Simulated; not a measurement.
# C4S4, PBE: a self-consistent calculation at fixed positions

Program: an electronic-structure code (development build), plane waves with its own PAW datasets. The cell is a known structure type with other elements put in, then strained and with its atoms displaced. It was generated, and needn't be a real material.

## Input

Lengths are in Å, energies in eV and positions fractional. Keys for the starting density, mixing and convergence are left out.

```yaml
crystal:
  lattice:
    - [8.978118, 0.179531, -0.032842]
    - [0.062715, 3.273253, 0.034256]
    - [-0.013521, 0.040374, 3.645594]
  atoms:
    - { symbol: C, position: [0.375753, 0.266385, 0.14379] }
    - { symbol: C, position: [0.116795, 0.746608, 0.660269] }
    - { symbol: C, position: [0.883172, 0.273054, 0.330151] }
    - { symbol: C, position: [0.618012, 0.741644, 0.840149] }
    - { symbol: S, position: [0.128869, 0.260645, 0.119289] }
    - { symbol: S, position: [0.359629, 0.741385, 0.62269] }
    - { symbol: S, position: [0.637209, 0.219278, 0.391645] }
    - { symbol: S, position: [0.855678, 0.757202, 0.897159] }
kpoints:
  mp_grid: { grid: [2, 6, 5], shift: [0.0, 0.5, 0.0] }
magnetization:
  spin_polarized: false
scf:
  occupations: { method: fermi_dirac }
  lower_state_search: "off"
hamiltonian:
  pseudopotentials: { kind: paw }
  xc: pbe
basis:
  ecutwfc: 420
```

## Result

- Free energy: -4593.1019 eV per cell, -574.1377 eV per atom (its zero depends on the PAW datasets)
- Energy extrapolated to zero smearing: -4593.0558 eV per cell
- Valence electrons: 40
- k-points at the start of the run: 30
- Spin: not polarised

Electrons near each atom are the smooth valence density's integral over a sphere (radii in Å: C 1.06, S 1.32). The spheres may overlap, only waves up to 11 Å⁻¹ are summed, and the values aren't ionic charges.

| Atom | Electrons |
|---|---|
| C 1 | 3.15 |
| C 2 | 3.18 |
| C 3 | 3.20 |
| C 4 | 3.20 |
| S 5 | 5.09 |
| S 6 | 5.07 |
| S 7 | 5.07 |
| S 8 | 5.12 |

Long-wave Fourier components of the smooth valence density, as the integral over the cell of the density times exp(-iG·r), in electrons:

| h k l | d, Å | Re | Im |
|---|---|---|---|
| 1 0 0 | 8.973 | 0.24 | 0.16 |
| 2 0 0 | 4.486 | -1.55 | -0.13 |
| 0 0 1 | 3.645 | 0.45 | 0.04 |
| 1 0 -1 | 3.386 | 1.65 | 0.69 |
| 1 0 1 | 3.368 | 2.08 | -0.50 |
| 0 1 0 | 3.271 | -0.42 | 0.09 |
| 1 1 0 | 3.112 | -0.37 | 0.37 |
| 1 -1 0 | 3.035 | -0.21 | 0.80 |
| 3 0 0 | 2.991 | 0.42 | -0.31 |
| 2 0 -1 | 2.840 | -0.97 | 0.68 |
| 2 0 1 | 2.818 | 0.90 | 0.29 |
| 2 1 0 | 2.694 | -0.52 | -0.90 |
| 2 -1 0 | 2.595 | 0.12 | -0.25 |
| 0 1 1 | 2.461 | -9.90 | 0.07 |

This state isn't known to be the ground state.
